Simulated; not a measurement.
# CuMg7S8, PBEsol +U: a self-consistent calculation at fixed positions

Program: an electronic-structure code (development build), plane waves with its own PAW datasets. The cell is a crystal's, with a point defect. It was generated, and needn't be a real material.

## Input

Lengths are in Å, energies in eV and positions fractional. Keys for the starting density, mixing and convergence are left out.

```yaml
crystal:
  lattice:
    - [0.0, 5.2375325, 5.2375325]
    - [5.2375325, 0.0, 5.2375325]
    - [5.2375325, 5.2375325, 0.0]
  atoms:
    - { symbol: Cu, position: [0.0, 0.0, 0.0], spin: 1.0 }
    - { symbol: Mg, position: [0.0, 0.0, 0.5] }
    - { symbol: Mg, position: [0.0, 0.5, 0.0] }
    - { symbol: Mg, position: [0.0, 0.5, 0.5] }
    - { symbol: Mg, position: [0.5, 0.0, 0.0] }
    - { symbol: Mg, position: [0.5, 0.0, 0.5] }
    - { symbol: Mg, position: [0.5, 0.5, 0.0] }
    - { symbol: Mg, position: [0.5, 0.5, 0.5] }
    - { symbol: S, position: [0.25, 0.25, 0.25] }
    - { symbol: S, position: [0.25, 0.25, 0.75] }
    - { symbol: S, position: [0.25, 0.75, 0.25] }
    - { symbol: S, position: [0.25, 0.75, 0.75] }
    - { symbol: S, position: [0.75, 0.25, 0.25] }
    - { symbol: S, position: [0.75, 0.25, 0.75] }
    - { symbol: S, position: [0.75, 0.75, 0.25] }
    - { symbol: S, position: [0.75, 0.75, 0.75] }
kpoints:
  mp_grid: { grid: [3, 3, 3], shift: [0.0, 0.0, 0.0] }
magnetization:
  spin_polarized: true
scf:
  occupations: { method: gaussian, width: 0.0322 }
hamiltonian:
  pseudopotentials: { kind: paw }
  xc: pbesol
  hubbard:
    projectors: all-electron-ortho-atomic
    sites: [{ species: Cu, l: d, u_eff: 5.94 }]
basis:
  ecutwfc: 420
```

## Result

- Free energy: -27071.5810 eV per cell, -1691.9738 eV per atom (its zero depends on the PAW datasets)
- Energy extrapolated to zero smearing: -27071.5773 eV per cell
- Valence electrons: 137
- k-points at the start of the run: 4
- Spin: collinear
- Total spin moment of the cell: about 0.4 μB

Electrons near each atom are the smooth valence density's integral over a sphere (radii in Å: Cu 1.40, Mg 1.40, S 1.32). The spheres may overlap, only waves up to 11 Å⁻¹ are summed, and the values aren't ionic charges. The spin moments are the program's own, from other spheres that don't overlap.

| Atom | Electrons | Spin moment, μB |
|---|---|---|
| Cu 1 | 18.27 | 0.06 |
| Mg 2 | 8.99 | 0.00 |
| Mg 3 | 8.99 | 0.00 |
| Mg 4 | 8.99 | 0.00 |
| Mg 5 | 8.99 | 0.00 |
| Mg 6 | 8.99 | 0.00 |
| Mg 7 | 8.99 | 0.00 |
| Mg 8 | 9.02 | 0.01 |
| S 9 | 5.42 | 0.01 |
| S 10 | 5.37 | 0.04 |
| S 11 | 5.37 | 0.04 |
| S 12 | 5.37 | 0.04 |
| S 13 | 5.37 | 0.04 |
| S 14 | 5.37 | 0.04 |
| S 15 | 5.37 | 0.04 |
| S 16 | 5.42 | 0.01 |

Eigenvalues of the Hubbard occupation matrices (spin up; spin down):

- Cu 1 3d: 0.97 0.97 1.00 1.00 1.00; 0.95 0.95 1.00 1.00 1.00

Long-wave Fourier components of the smooth valence density, as its integral over the cell times exp(-iG·r), in electrons:

| h k l | d, Å | Re | Im |
|---|---|---|---|
| 0 0 1 | 6.048 | 8.76 | 0.00 |
| 0 1 0 | 6.048 | 8.76 | 0.00 |
| 1 0 0 | 6.048 | 8.76 | 0.00 |
| 1 1 1 | 6.048 | 8.76 | 0.00 |
| 0 1 1 | 5.237 | 8.63 | 0.00 |
| 1 0 1 | 5.237 | 8.63 | 0.00 |
| 1 1 0 | 5.237 | 8.63 | 0.00 |
| 0 1 -1 | 3.704 | 8.15 | 0.00 |
| 1 0 -1 | 3.704 | 8.15 | 0.00 |
| 1 1 2 | 3.704 | 8.15 | 0.00 |
| 1 2 1 | 3.704 | 8.15 | 0.00 |
| 1 -1 0 | 3.704 | 8.15 | 0.00 |
| 2 1 1 | 3.704 | 8.15 | 0.00 |
| 0 1 2 | 3.158 | 7.70 | 0.00 |

This state isn't known to be the ground state.
